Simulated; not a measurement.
# Na2Sn2Cl6, PBE: a self-consistent calculation at fixed positions

Program: an electronic-structure code (development build), plane waves with its own PAW datasets. The cell is a known structure type with other elements put in, then strained and with its atoms displaced. It was generated, and needn't be a real material.

## Input

Lengths are in Å, energies in eV and positions fractional. Keys for the starting density, mixing and convergence are left out.

```yaml
crystal:
  lattice:
    - [6.952955, 0.042199, -0.098496]
    - [-3.439932, 5.998928, 0.155487]
    - [-3.557084, 2.10114, 6.440175]
  atoms:
    - { symbol: Na, position: [0.148847, 0.846495, 0.448251] }
    - { symbol: Na, position: [0.8496, 0.134969, 0.554389] }
    - { symbol: Sn, position: [0.308895, 0.648837, 0.018373] }
    - { symbol: Sn, position: [0.66062, 0.331397, 0.97198] }
    - { symbol: Cl, position: [0.452464, 0.927849, 0.253198] }
    - { symbol: Cl, position: [0.062535, 0.282992, 0.223771] }
    - { symbol: Cl, position: [0.71408, 0.544438, 0.232169] }
    - { symbol: Cl, position: [0.537208, 0.048088, 0.773283] }
    - { symbol: Cl, position: [0.929355, 0.708953, 0.777275] }
    - { symbol: Cl, position: [0.274769, 0.441433, 0.767211] }
kpoints:
  mp_grid: { grid: [3, 3, 3], shift: [0.0, 0.5, 0.5] }
magnetization:
  spin_polarized: false
scf:
  occupations: { method: gaussian, width: 0.0814 }
  lower_state_search: "off"
hamiltonian:
  pseudopotentials: { kind: paw }
  xc: pbe
basis:
  ecutwfc: 420
```

## Result

- Free energy: -21509.8349 eV per cell, -2150.9835 eV per atom (its zero depends on the PAW datasets)
- Energy extrapolated to zero smearing: -21509.8349 eV per cell
- Valence electrons: 88
- k-points at the start of the run: 14
- Spin: not polarised

Electrons near each atom are the smooth valence density's integral over a sphere (radii in Å: Na 1.40, Sn 1.40, Cl 1.28). The spheres may overlap, only waves up to 11 Å⁻¹ are summed, and the values aren't ionic charges.

| Atom | Electrons |
|---|---|
| Na 1 | 8.19 |
| Na 2 | 8.18 |
| Sn 3 | 12.19 |
| Sn 4 | 12.15 |
| Cl 5 | 6.23 |
| Cl 6 | 6.31 |
| Cl 7 | 6.23 |
| Cl 8 | 6.26 |
| Cl 9 | 6.31 |
| Cl 10 | 6.24 |

Long-wave Fourier components of the smooth valence density, as its integral over the cell times exp(-iG·r), in electrons:

| h k l | d, Å | Re | Im |
|---|---|---|---|
| 0 0 1 | 6.351 | 12.4 | 0.70 |
| 1 -1 -1 | 5.782 | -7.60 | -0.70 |
| 1 0 0 | 5.756 | -3.94 | -1.11 |
| 0 1 0 | 5.679 | -5.69 | 0.07 |
| 0 1 1 | 5.172 | -18.2 | -1.26 |
| 1 0 -1 | 5.125 | -14.3 | -0.46 |
| 1 -1 0 | 4.972 | -18.8 | 0.27 |
| 1 -1 -2 | 3.808 | -24.0 | 1.95 |
| 1 0 1 | 3.730 | -19.0 | -0.89 |
| 0 1 -1 | 3.671 | -22.5 | -1.55 |
| 1 1 0 | 3.494 | 18.8 | 2.61 |
| 2 -1 -1 | 3.475 | 20.1 | 0.84 |
| 1 -2 -1 | 3.455 | 20.1 | -1.97 |
| 0 1 2 | 3.273 | -4.71 | 0.41 |

This state isn't known to be the ground state.
